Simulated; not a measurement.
# MnSb2O6, PBE: a self-consistent calculation at fixed positions

Program: an electronic-structure code (development build), plane waves with its own PAW datasets. The cell is strained, with displaced atoms. It was generated, and needn't be a real material.

## Input

Lengths are in Å, energies in eV and positions fractional. Keys for the starting density, mixing and convergence are left out.

```yaml
crystal:
  lattice:
    - [5.054802, -0.103797, -0.127018]
    - [-2.617286, 4.503603, 0.006142]
    - [-0.113753, -0.059324, 4.777546]
  atoms:
    - { symbol: Mn, position: [0.993897, 0.033117, 0.014716] }
    - { symbol: Sb, position: [0.327795, 0.615337, 0.524476] }
    - { symbol: Sb, position: [0.643133, 0.323915, 0.491746] }
    - { symbol: O, position: [0.356971, 0.961026, 0.302744] }
    - { symbol: O, position: [0.998325, 0.38662, 0.266865] }
    - { symbol: O, position: [0.643457, 0.629761, 0.257744] }
    - { symbol: O, position: [0.001221, 0.659011, 0.740354] }
    - { symbol: O, position: [0.642378, 0.983706, 0.721801] }
    - { symbol: O, position: [0.338899, 0.351147, 0.704359] }
kpoints:
  mp_grid: { grid: [4, 4, 4], shift: [0.5, 0.5, 0.0] }
magnetization:
  spin_polarized: false
scf:
  occupations: { method: fermi_dirac }
  lower_state_search: "off"
hamiltonian:
  pseudopotentials: { kind: paw }
  xc: pbe
basis:
  ecutwfc: 420
```

## Result

- Free energy: -20262.7815 eV per cell, -2251.4202 eV per atom (its zero depends on the PAW datasets)
- Energy extrapolated to zero smearing: -20262.6476 eV per cell
- Valence electrons: 81
- k-points at the start of the run: 32
- Spin: not polarised

Electrons near each atom are the smooth valence density's integral over a sphere (radii in Å: Mn 1.40, Sb 1.40, O 0.95). The spheres may overlap, only waves up to 11 Å⁻¹ are summed, and the values aren't ionic charges.

| Atom | Electrons |
|---|---|
| Mn 1 | 13.97 |
| Sb 2 | 14.96 |
| Sb 3 | 14.14 |
| O 4 | 5.79 |
| O 5 | 5.82 |
| O 6 | 5.74 |
| O 7 | 5.66 |
| O 8 | 5.76 |
| O 9 | 6.06 |

Long-wave Fourier components of the smooth valence density, as its integral over the cell times exp(-iG·r), in electrons:

| h k l | d, Å | Re | Im |
|---|---|---|---|
| 0 0 1 | 4.772 | -15.7 | -0.02 |
| 1 -1 0 | 4.470 | 1.09 | 3.87 |
| 0 1 0 | 4.448 | -4.48 | -2.60 |
| 1 0 0 | 4.313 | -1.85 | -0.93 |
| 1 -1 -1 | 3.313 | 19.2 | 1.47 |
| 0 1 -1 | 3.298 | 21.7 | 0.49 |
| 1 0 -1 | 3.292 | 20.3 | 3.70 |
| 1 -1 1 | 3.214 | 14.9 | 2.94 |
| 0 1 1 | 3.211 | 19.5 | 0.49 |
| 1 0 1 | 3.115 | 23.7 | 1.76 |
| 1 -2 0 | 2.604 | 10.2 | 2.07 |
| 2 -1 0 | 2.523 | 13.1 | 1.68 |
| 1 1 0 | 2.511 | 12.0 | 2.35 |
| 0 0 2 | 2.386 | 2.32 | -3.42 |

This state isn't known to be the ground state.
